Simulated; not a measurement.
# GaTi3C, r2SCAN: a self-consistent calculation at fixed positions

Program: an electronic-structure code (development build), plane waves with its own PAW datasets. The cell is disordered. It was generated, and needn't be a real material.

## Input

Lengths are in Å, energies in eV and positions fractional. Keys for the starting density, mixing and convergence are left out.

```yaml
crystal:
  lattice:
    - [4.017981, -0.144815, 0.053652]
    - [1.198837, 3.816213, 0.783425]
    - [-0.373735, -1.005866, 4.389474]
  atoms:
    - { symbol: Ga, position: [0.819043, 0.578876, 0.583448] }
    - { symbol: Ti, position: [0.275617, 0.04259, 0.515772] }
    - { symbol: Ti, position: [0.201484, 0.707049, 0.988885] }
    - { symbol: Ti, position: [0.80508, 0.306188, 0.089187] }
    - { symbol: C, position: [0.695228, 0.841817, 0.219369] }
kpoints:
  mp_grid: { grid: [5, 5, 4], shift: [0.0, 0.0, 0.0] }
magnetization:
  spin_polarized: false
scf:
  occupations: { method: cold, width: 0.1314 }
  lower_state_search: "off"
hamiltonian:
  pseudopotentials: { kind: paw }
  xc: r2scan
basis:
  ecutwfc: 500
```

## Result

- Free energy: -11553.4110 eV per cell, -2310.6822 eV per atom (its zero depends on the PAW datasets)
- Energy extrapolated to zero smearing: -11553.4125 eV per cell
- Valence electrons: 53
- k-points at the start of the run: 51
- Spin: not polarised

Electrons near each atom are the smooth valence density's integral over a sphere (radii in Å: Ga 1.40, Ti 1.40, C 1.06). The spheres may overlap, only waves up to 11 Å⁻¹ are summed, and the values aren't ionic charges.

| Atom | Electrons |
|---|---|
| Ga 1 | 12.78 |
| Ti 2 | 11.07 |
| Ti 3 | 11.24 |
| Ti 4 | 11.37 |
| C 5 | 3.87 |

Long-wave Fourier components of the smooth valence density, as its integral over the cell times exp(-iG·r), in electrons:

| h k l | d, Å | Re | Im |
|---|---|---|---|
| 0 0 1 | 4.508 | -0.78 | -1.09 |
| 0 1 0 | 3.931 | -4.41 | 5.30 |
| 1 0 0 | 3.874 | 7.62 | 3.44 |
| 1 1 0 | 3.209 | -0.95 | -12.9 |
| 1 0 -1 | 3.016 | -0.99 | -2.19 |
| 0 1 -1 | 3.009 | 0.38 | 3.32 |
| 0 1 1 | 2.918 | -7.88 | -3.65 |
| 1 0 1 | 2.866 | 4.63 | 0.66 |
| 1 1 -1 | 2.703 | 17.2 | 14.5 |
| 1 1 1 | 2.534 | 18.3 | 6.21 |
| 1 -1 0 | 2.458 | -9.89 | -12.8 |
| 0 0 2 | 2.254 | 15.5 | -12.6 |
| 1 -1 -1 | 2.170 | -15.8 | 9.53 |
| 1 -1 1 | 2.146 | -5.03 | 13.2 |

This state isn't known to be the ground state.
